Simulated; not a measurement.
# HfV, PBE: a self-consistent calculation at fixed positions

Program: an electronic-structure code (development build), plane waves with its own PAW datasets. The cell is a known structure type with other elements put in, at an estimated volume. It was generated, and needn't be a real material.

## Input

Lengths are in Å, energies in eV and positions fractional. Keys for the starting density, mixing and convergence are left out.

```yaml
crystal:
  lattice:
    - [3.117084, 0.0, 0.0]
    - [0.0, 3.117084, 0.0]
    - [0.0, 0.0, 3.117084]
  atoms:
    - { symbol: Hf, position: [0.0, 0.0, 0.0] }
    - { symbol: V, position: [0.5, 0.5, 0.5] }
kpoints:
  mp_grid: { grid: [6, 6, 6], shift: [0.0, 0.0, 0.0] }
magnetization:
  spin_polarized: false
scf:
  occupations: { method: fermi_dirac }
  lower_state_search: "off"
hamiltonian:
  pseudopotentials: { kind: paw }
  xc: pbe
basis:
  ecutwfc: 420
```

## Result

- Free energy: -18632.9896 eV per cell, -9316.4948 eV per atom (its zero depends on the PAW datasets)
- Energy extrapolated to zero smearing: -18632.9258 eV per cell
- Valence electrons: 39
- k-points at the start of the run: 20
- Spin: not polarised

Electrons near each atom are the smooth valence density's integral over a sphere (radii in Å: Hf 1.40, V 1.40). The spheres may overlap, only waves up to 11 Å⁻¹ are summed, and the values aren't ionic charges.

| Atom | Electrons |
|---|---|
| Hf 1 | 24.54 |
| V 2 | 12.62 |

Long-wave Fourier components of the smooth valence density, as its integral over the cell times exp(-iG·r), in electrons:

| h k l | d, Å | Re | Im |
|---|---|---|---|
| 0 0 1 | 3.117 | 9.28 | 0.00 |
| 0 1 0 | 3.117 | 9.28 | 0.00 |
| 1 0 0 | 3.117 | 9.28 | 0.00 |
| 0 1 1 | 2.204 | 19.8 | 0.00 |
| 0 1 -1 | 2.204 | 19.8 | 0.00 |
| 1 0 1 | 2.204 | 19.8 | 0.00 |
| 1 0 -1 | 2.204 | 19.8 | 0.00 |
| 1 1 0 | 2.204 | 19.8 | 0.00 |
| 1 -1 0 | 2.204 | 19.8 | 0.00 |
| 1 1 1 | 1.800 | 5.64 | 0.00 |
| 1 1 -1 | 1.800 | 5.64 | 0.00 |
| 1 -1 1 | 1.800 | 5.64 | 0.00 |
| 1 -1 -1 | 1.800 | 5.64 | 0.00 |
| 0 0 2 | 1.558 | 12.4 | 0.00 |

This state isn't known to be the ground state.
